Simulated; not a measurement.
# O2Si2, r2SCAN: a self-consistent calculation at fixed positions

Program: an electronic-structure code (development build), plane waves with its own PAW datasets. The cell is a known structure type with other elements put in, at an estimated volume. It was generated, and needn't be a real material.

## Input

Lengths are in Å, energies in eV and positions fractional. Keys for the starting density, mixing and convergence are left out.

```yaml
crystal:
  lattice:
    - [1.63392, 2.830032, 0.0]
    - [-1.63392, 2.830032, 0.0]
    - [0.0, 0.0, 4.668343]
  atoms:
    - { symbol: O, position: [0.0, 0.0, 0.0] }
    - { symbol: O, position: [0.0, 0.0, 0.5] }
    - { symbol: Si, position: [0.3333, 0.3334, 0.25] }
    - { symbol: Si, position: [0.6666, 0.6667, 0.75] }
kpoints:
  mp_grid: { grid: [6, 6, 4], shift: [0.0, 0.0, 0.5] }
magnetization:
  spin_polarized: false
scf:
  occupations: { method: fermi_dirac }
  lower_state_search: "off"
hamiltonian:
  pseudopotentials: { kind: paw }
  xc: r2scan
basis:
  ecutwfc: 500
```

## Result

- Free energy: -2408.9400 eV per cell, -602.2350 eV per atom (its zero depends on the PAW datasets)
- Energy extrapolated to zero smearing: -2408.9359 eV per cell
- Valence electrons: 20
- k-points at the start of the run: 26
- Spin: not polarised

Electrons near each atom are the smooth valence density's integral over a sphere (radii in Å: O 0.95, Si 1.40). The spheres may overlap, only waves up to 11 Å⁻¹ are summed, and the values aren't ionic charges.

| Atom | Electrons |
|---|---|
| O 1 | 5.66 |
| O 2 | 5.66 |
| Si 3 | 3.19 |
| Si 4 | 3.19 |

Long-wave Fourier components of the smooth valence density, as its integral over the cell times exp(-iG·r), in electrons:

| h k l | d, Å | Re | Im |
|---|---|---|---|
| 0 1 0 | 2.830 | 7.78 | 0.00 |
| 1 0 0 | 2.830 | 7.78 | 0.00 |
| 1 1 0 | 2.830 | 7.78 | 0.00 |
| 0 1 1 | 2.420 | -0.76 | 0.00 |
| 0 1 -1 | 2.420 | 0.76 | 0.00 |
| 1 0 1 | 2.420 | -0.76 | 0.00 |
| 1 0 -1 | 2.420 | 0.76 | 0.00 |
| 1 1 1 | 2.420 | 0.76 | 0.00 |
| 1 1 -1 | 2.420 | -0.76 | 0.00 |
| 0 0 2 | 2.334 | 6.59 | 0.00 |
| 0 1 2 | 1.801 | 5.00 | 0.00 |
| 0 1 -2 | 1.801 | 5.00 | 0.00 |
| 1 0 2 | 1.801 | 5.00 | 0.00 |
| 1 0 -2 | 1.801 | 5.00 | 0.00 |

This state isn't known to be the ground state.
